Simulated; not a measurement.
# Sb2Na2Ti2O, PBE +U: a self-consistent calculation at fixed positions

Program: an electronic-structure code (development build), plane waves with its own PAW datasets. The cell is a slab in vacuum. It was generated, and needn't be a real material.

## Input

Lengths are in Å, energies in eV and positions fractional. Keys for the starting density, mixing and convergence are left out.

```yaml
crystal:
  lattice:
    - [5.96066, 0.0, 0.0]
    - [-0.050356, 8.865592, 0.0]
    - [0.0, 0.0, 15.569045]
  atoms:
    - { symbol: Sb, position: [0.941246, 0.798532, 0.072205] }
    - { symbol: Sb, position: [0.410508, 0.354366, 0.153857] }
    - { symbol: Na, position: [0.964239, 0.455469, 0.137251] }
    - { symbol: Na, position: [0.425778, 0.700483, 0.089305] }
    - { symbol: Ti, position: [0.694391, 0.086103, 0.113514] }
    - { symbol: Ti, position: [0.188519, 0.070006, 0.11357] }
    - { symbol: O, position: [0.4456, 0.008332, 0.02441] }
kpoints:
  mp_grid: { grid: [3, 2, 1], shift: [0.5, 0.5, 0.0] }
magnetization:
  spin_polarized: true
scf:
  occupations: { method: gaussian, width: 0.189 }
hamiltonian:
  pseudopotentials: { kind: paw }
  xc: pbe
  hubbard:
    projectors: all-electron-ortho-atomic
    sites: [{ species: Ti, l: d, u_eff: 2.04 }]
basis:
  ecutwfc: 420
```

## Result

- Free energy: -21503.4341 eV per cell, -3071.9192 eV per atom (its zero depends on the PAW datasets)
- Energy extrapolated to zero smearing: -21503.4109 eV per cell
- Valence electrons: 78
- k-points at the start of the run: 3
- Spin: collinear
- Total spin moment of the cell: about 2.0 μB

Electrons near each atom are the smooth valence density's integral over a sphere (radii in Å: Sb 1.40, Na 1.40, Ti 1.40, O 0.95). The spheres may overlap, only waves up to 11 Å⁻¹ are summed, and the values aren't ionic charges. The spin moments are the program's own, from other spheres that don't overlap.

| Atom | Electrons | Spin moment, μB |
|---|---|---|
| Sb 1 | 13.08 | -0.32 |
| Sb 2 | 13.10 | -0.27 |
| Na 3 | 8.25 | -0.01 |
| Na 4 | 8.21 | -0.02 |
| Ti 5 | 10.56 | 1.12 |
| Ti 6 | 10.59 | 1.08 |
| O 7 | 5.47 | -0.25 |

Long-wave Fourier components of the smooth valence density, as its integral over the cell times exp(-iG·r), in electrons:

| h k l | d, Å | Re | Im |
|---|---|---|---|
| 0 0 1 | 15.569 | 58.3 | -46.0 |
| 0 1 0 | 8.866 | 10.4 | -2.74 |
| 0 0 2 | 7.785 | 14.6 | -62.6 |
| 0 1 1 | 7.704 | 4.44 | 2.05 |
| 0 1 -1 | 7.704 | 19.3 | 3.61 |
| 1 0 0 | 5.961 | -3.32 | -5.88 |
| 0 1 2 | 5.850 | 8.68 | 7.92 |
| 0 1 -2 | 5.850 | 18.0 | 18.4 |
| 1 0 1 | 5.567 | -5.80 | -1.30 |
| 1 0 -1 | 5.567 | 2.85 | -5.51 |
| 0 0 3 | 5.190 | -22.6 | -45.8 |
| 1 -1 0 | 4.960 | 4.65 | -8.28 |
| 1 1 0 | 4.934 | -5.06 | 13.3 |
| 1 0 2 | 4.733 | -3.03 | 1.99 |

This state isn't known to be the ground state.
